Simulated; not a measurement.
# TiCd7S8, PBEsol: a self-consistent calculation at fixed positions

Program: an electronic-structure code (development build), plane waves with its own PAW datasets. The cell is a crystal's, with a point defect. It was generated, and needn't be a real material.

## Input

Lengths are in Å, energies in eV and positions fractional. Keys for the starting density, mixing and convergence are left out.

```yaml
crystal:
  lattice:
    - [0.0, 5.87878739, 5.87878739]
    - [5.87878739, 0.0, 5.87878739]
    - [5.87878739, 5.87878739, 0.0]
  atoms:
    - { symbol: Ti, position: [0.0, 0.0, 0.0], spin: 2.0 }
    - { symbol: Cd, position: [0.0, 0.0, 0.5] }
    - { symbol: Cd, position: [0.0, 0.5, 0.0] }
    - { symbol: Cd, position: [0.0, 0.5, 0.5] }
    - { symbol: Cd, position: [0.5, 0.0, 0.0] }
    - { symbol: Cd, position: [0.5, 0.0, 0.5] }
    - { symbol: Cd, position: [0.5, 0.5, 0.0] }
    - { symbol: Cd, position: [0.5, 0.5, 0.5] }
    - { symbol: S, position: [0.125, 0.125, 0.125] }
    - { symbol: S, position: [0.125, 0.125, 0.625] }
    - { symbol: S, position: [0.125, 0.625, 0.125] }
    - { symbol: S, position: [0.125, 0.625, 0.625] }
    - { symbol: S, position: [0.625, 0.125, 0.125] }
    - { symbol: S, position: [0.625, 0.125, 0.625] }
    - { symbol: S, position: [0.625, 0.625, 0.125] }
    - { symbol: S, position: [0.625, 0.625, 0.625] }
kpoints:
  mp_grid: { grid: [3, 3, 3], shift: [0.0, 0.0, 0.0] }
magnetization:
  spin_polarized: true
scf:
  occupations: { method: fermi_dirac }
hamiltonian:
  pseudopotentials: { kind: paw }
  xc: pbesol
basis:
  ecutwfc: 420
```

## Result

- Free energy: -66851.4117 eV per cell, -4178.2132 eV per atom (its zero depends on the PAW datasets)
- Energy extrapolated to zero smearing: -66851.3628 eV per cell
- Valence electrons: 200
- k-points at the start of the run: 4
- Spin: collinear
- Total spin moment of the cell: about 1.9 μB

Electrons near each atom are the smooth valence density's integral over a sphere (radii in Å: Ti 1.40, Cd 1.40, S 1.32). The spheres may overlap, only waves up to 11 Å⁻¹ are summed, and the values aren't ionic charges. The spin moments are the program's own, from other spheres that don't overlap.

| Atom | Electrons | Spin moment, μB |
|---|---|---|
| Ti 1 | 10.69 | 1.33 |
| Cd 2 | 18.76 | 0.01 |
| Cd 3 | 18.76 | 0.01 |
| Cd 4 | 18.76 | 0.01 |
| Cd 5 | 18.76 | 0.01 |
| Cd 6 | 18.76 | 0.01 |
| Cd 7 | 18.76 | 0.01 |
| Cd 8 | 18.76 | 0.00 |
| S 9 | 5.34 | -0.01 |
| S 10 | 5.34 | -0.01 |
| S 11 | 5.34 | -0.01 |
| S 12 | 5.33 | 0.00 |
| S 13 | 5.34 | -0.01 |
| S 14 | 5.33 | 0.00 |
| S 15 | 5.33 | 0.00 |
| S 16 | 5.33 | 0.00 |

Long-wave Fourier components of the smooth valence density, as its integral over the cell times exp(-iG·r), in electrons:

| h k l | d, Å | Re | Im |
|---|---|---|---|
| 0 0 1 | 6.788 | -7.66 | 0.01 |
| 0 1 0 | 6.788 | -7.66 | 0.01 |
| 1 0 0 | 6.788 | -7.66 | 0.01 |
| 1 1 1 | 6.788 | -7.66 | -0.01 |
| 0 1 1 | 5.879 | -7.51 | 0.00 |
| 1 0 1 | 5.879 | -7.51 | 0.00 |
| 1 1 0 | 5.879 | -7.51 | 0.00 |
| 0 1 -1 | 4.157 | -7.01 | 0.00 |
| 1 0 -1 | 4.157 | -7.01 | 0.00 |
| 1 1 2 | 4.157 | -7.01 | 0.00 |
| 1 2 1 | 4.157 | -7.01 | 0.00 |
| 1 -1 0 | 4.157 | -7.01 | 0.00 |
| 2 1 1 | 4.157 | -7.01 | 0.00 |
| 0 1 2 | 3.545 | -6.63 | -0.02 |

This state isn't known to be the ground state.
